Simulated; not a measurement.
# PdI2Cs2Br3, a composed functional: a self-consistent calculation at fixed positions

Program: an electronic-structure code (development build), plane waves with its own PAW datasets. The cell is a crystal's, with a point defect. It was generated, and needn't be a real material.

## Input

Lengths are in Å, energies in eV and positions fractional. Keys for the starting density, mixing and convergence are left out.

```yaml
crystal:
  lattice:
    - [-4.219865, 4.212156, 4.314347]
    - [4.37708, -4.263734, 4.509449]
    - [4.177624, 4.221492, -4.362543]
  atoms:
    - { symbol: Pd, position: [0.023724, 0.012822, 0.02917] }
    - { symbol: I, position: [0.337676, 0.330187, 0.982637] }
    - { symbol: I, position: [0.624138, 0.635993, 0.977602] }
    - { symbol: Cs, position: [0.770855, 0.271586, 0.483606] }
    - { symbol: Cs, position: [0.215119, 0.681731, 0.451102] }
    - { symbol: Br, position: [0.197832, 0.225678, 0.439146] }
    - { symbol: Br, position: [0.191988, 0.768569, 0.962013] }
    - { symbol: Br, position: [0.727887, 0.784201, 0.604134] }
kpoints:
  mp_grid: { grid: [3, 3, 3], shift: [0.5, 0.5, 0.5] }
magnetization:
  spin_polarized: false
scf:
  occupations: { method: gaussian, width: 0.0178 }
  lower_state_search: "off"
hamiltonian:
  pseudopotentials: { kind: paw }
  xc: { exchange: { rpw86: 0.16, slater: 0.84 }, correlation: lda }
basis:
  ecutwfc: 420
```

## Result

- Free energy: -40945.7534 eV per cell, -5118.2192 eV per atom (its zero depends on the PAW datasets)
- Energy extrapolated to zero smearing: -40945.7515 eV per cell
- Valence electrons: 91
- k-points at the start of the run: 14
- Spin: not polarised

Electrons near each atom are the smooth valence density's integral over a sphere (radii in Å: Pd 1.40, I 1.40, Cs 1.40, Br 1.40). The spheres may overlap, only waves up to 11 Å⁻¹ are summed, and the values aren't ionic charges.

| Atom | Electrons |
|---|---|
| Pd 1 | 17.15 |
| I 2 | 15.08 |
| I 3 | 15.07 |
| Cs 4 | 6.66 |
| Cs 5 | 6.67 |
| Br 6 | 6.11 |
| Br 7 | 6.06 |
| Br 8 | 6.04 |

Long-wave Fourier components of the smooth valence density, as its integral over the cell times exp(-iG·r), in electrons:

| h k l | d, Å | Re | Im |
|---|---|---|---|
| 0 1 0 | 6.249 | -1.70 | 2.14 |
| 0 1 -1 | 6.130 | 7.58 | 7.63 |
| 1 0 0 | 6.061 | 3.07 | -9.60 |
| 1 0 -1 | 6.035 | 2.25 | -3.24 |
| 1 -1 0 | 6.033 | 38.3 | 0.97 |
| 0 0 1 | 5.975 | 27.7 | 0.77 |
| 1 1 -1 | 4.410 | 10.1 | 1.71 |
| 1 -1 -1 | 4.275 | 37.5 | -8.21 |
| 1 -1 1 | 4.216 | 37.0 | -3.18 |
| 0 2 -1 | 3.617 | 16.2 | 2.43 |
| 1 1 0 | 3.576 | 9.88 | -3.60 |
| 1 -2 0 | 3.559 | 3.88 | 4.34 |
| 0 1 1 | 3.522 | -2.85 | -1.00 |
| 1 1 -2 | 3.521 | 11.8 | -3.02 |

This state isn't known to be the ground state.
